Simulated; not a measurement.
# Ni2O4, CAM-B3LYP: a self-consistent calculation at fixed positions

Program: an electronic-structure code (development build), plane waves with its own PAW datasets. The cell is a known structure type with other elements put in, then strained and with its atoms displaced. It was generated, and needn't be a real material.

## Input

Lengths are in Å, energies in eV and positions fractional. Keys for the starting density, mixing and convergence are left out.

```yaml
crystal:
  lattice:
    - [4.432163, -0.064203, -0.129121]
    - [-0.064203, 4.436965, 0.054346]
    - [-0.089271, 0.037573, 2.922667]
  atoms:
    - { symbol: Ni, position: [0.018485, 0.016714, 0.037099] }
    - { symbol: Ni, position: [0.519841, 0.542276, 0.494955] }
    - { symbol: O, position: [0.247906, 0.316616, 0.971755] }
    - { symbol: O, position: [0.162797, 0.841346, 0.490545] }
    - { symbol: O, position: [0.724479, 0.717077, 0.996435] }
    - { symbol: O, position: [0.774989, 0.187955, 0.56445] }
kpoints:
  mp_grid: { grid: [3, 3, 4], shift: [0, 0, 0] }
magnetization:
  spin_polarized: false
scf:
  occupations: { method: gaussian, width: 0.0342 }
hamiltonian:
  pseudopotentials: { kind: paw }
  xc: cam_b3lyp
basis:
  ecutwfc: 420
```

## Result

The hybrid ran on the mesh above. Its free energy and density were then corrected to a 4×4×6 mesh, by adding the change that a BLYP run showed between the two meshes.

- Free energy: -13959.6225 eV per cell, -2326.6038 eV per atom (its zero depends on the PAW datasets)
- Valence electrons: 60
- k-points at the start of the run: 19
- Spin: not polarised

Electrons near each atom are the smooth valence density's integral over a sphere (radii in Å: Ni 1.38, O 0.95). The spheres may overlap, only waves up to 11 Å⁻¹ are summed, and the values aren't ionic charges.

| Atom | Electrons |
|---|---|
| Ni 1 | 19.82 |
| Ni 2 | 17.89 |
| O 3 | 5.67 |
| O 4 | 5.76 |
| O 5 | 5.68 |
| O 6 | 5.56 |

Long-wave Fourier components of the smooth valence density, as its integral over the cell times exp(-iG·r), in electrons:

| h k l | d, Å | Re | Im |
|---|---|---|---|
| 0 1 0 | 4.435 | 2.06 | 2.28 |
| 1 0 0 | 4.425 | 2.80 | 0.75 |
| 1 -1 0 | 3.177 | 29.8 | 1.69 |
| 1 1 0 | 3.090 | 25.9 | -6.97 |
| 0 0 1 | 2.918 | -0.05 | -1.15 |
| 1 0 -1 | 2.505 | 22.0 | -0.71 |
| 0 1 1 | 2.465 | 19.4 | -6.28 |
| 0 1 -1 | 2.412 | 15.4 | -1.81 |
| 1 0 1 | 2.373 | 18.7 | -5.11 |
| 0 2 0 | 2.217 | 11.5 | -6.18 |
| 1 -1 -1 | 2.216 | 11.5 | 4.43 |
| 2 0 0 | 2.212 | 10.4 | -8.57 |
| 1 1 -1 | 2.148 | -10.8 | 3.65 |
| 1 1 1 | 2.096 | -12.8 | -1.07 |

This state isn't known to be the ground state.
